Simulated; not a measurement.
# Ca2Au4S8, a composed functional: a self-consistent calculation at fixed positions

Program: an electronic-structure code (development build), plane waves with its own PAW datasets. The cell is a slab in vacuum. It was generated, and needn't be a real material.

## Input

Lengths are in Å, energies in eV and positions fractional. Keys for the starting density, mixing and convergence are left out.

```yaml
crystal:
  lattice:
    - [6.973369, 0.0, 0.0]
    - [3.661405, 6.630487, 0.0]
    - [0.0, 0.0, 22.17789085]
  atoms:
    - { symbol: Ca, position: [0.943556, 0.726077, 0.59532517] }
    - { symbol: Ca, position: [0.904112, 0.847008, 0.38326458] }
    - { symbol: Au, position: [0.255884, 0.062475, 0.61673542] }
    - { symbol: Au, position: [0.364641, 0.315044, 0.47678423] }
    - { symbol: Au, position: [0.391059, 0.773584, 0.49109596] }
    - { symbol: Au, position: [0.916713, 0.284524, 0.48325724] }
    - { symbol: S, position: [0.267098, 0.293606, 0.57291678] }
    - { symbol: S, position: [0.222163, 0.597659, 0.47956317] }
    - { symbol: S, position: [0.164747, 0.999193, 0.41615122] }
    - { symbol: S, position: [0.840359, 0.445331, 0.3914056] }
    - { symbol: S, position: [0.49473, 0.265292, 0.38610246] }
    - { symbol: S, position: [0.605159, 0.929949, 0.49177787] }
    - { symbol: S, position: [0.630249, 0.565581, 0.5434967] }
    - { symbol: S, position: [0.887378, 0.143887, 0.55889086] }
kpoints:
  mp_grid: { grid: [3, 3, 1], shift: [0.0, 0.0, 0.0] }
magnetization:
  spin_polarized: false
scf:
  occupations: { method: gaussian, width: 0.1247 }
  lower_state_search: "off"
hamiltonian:
  pseudopotentials: { kind: paw }
  xc: { exchange: { b88: 0.68, slater: 0.32 }, correlation: vwn5 }
efield:
  axis: 3
  dipole_correction: true
basis:
  ecutwfc: 420
```

## Result

- Free energy: -63482.4855 eV per cell, -4534.4632 eV per atom (its zero depends on the PAW datasets)
- Energy extrapolated to zero smearing: -63482.4439 eV per cell
- Valence electrons: 144
- k-points at the start of the run: 5
- Spin: not polarised

Electrons near each atom are the smooth valence density's integral over a sphere (radii in Å: Ca 1.40, Au 1.40, S 1.32). The spheres may overlap, only waves up to 11 Å⁻¹ are summed, and the values aren't ionic charges.

| Atom | Electrons |
|---|---|
| Ca 1 | 8.28 |
| Ca 2 | 8.34 |
| Au 3 | 18.04 |
| Au 4 | 18.73 |
| Au 5 | 18.56 |
| Au 6 | 18.25 |
| S 7 | 5.87 |
| S 8 | 6.56 |
| S 9 | 5.35 |
| S 10 | 5.20 |
| S 11 | 5.36 |
| S 12 | 5.36 |
| S 13 | 5.76 |
| S 14 | 5.63 |

Long-wave Fourier components of the smooth valence density, as its integral over the cell times exp(-iG·r), in electrons:

| h k l | d, Å | Re | Im |
|---|---|---|---|
| 0 0 1 | 22.178 | -128 | 0.44 |
| 0 0 2 | 11.089 | 88.2 | 0.47 |
| 0 0 3 | 7.393 | -43.7 | -3.58 |
| 0 1 0 | 6.630 | 8.64 | -15.7 |
| 0 1 1 | 6.353 | -3.95 | 22.5 |
| 0 1 -1 | 6.353 | -4.76 | 6.02 |
| 1 1 0 | 6.238 | -3.49 | -17.7 |
| 1 0 0 | 6.104 | 1.16 | -24.1 |
| 1 1 1 | 6.005 | 11.8 | 8.98 |
| 1 1 -1 | 6.005 | -9.60 | 23.8 |
| 1 0 1 | 5.886 | 12.3 | 22.0 |
| 1 0 -1 | 5.886 | -9.67 | 20.5 |
| 0 1 2 | 5.691 | -5.45 | -22.5 |
| 0 1 -2 | 5.691 | -6.45 | 0.97 |

This state isn't known to be the ground state.
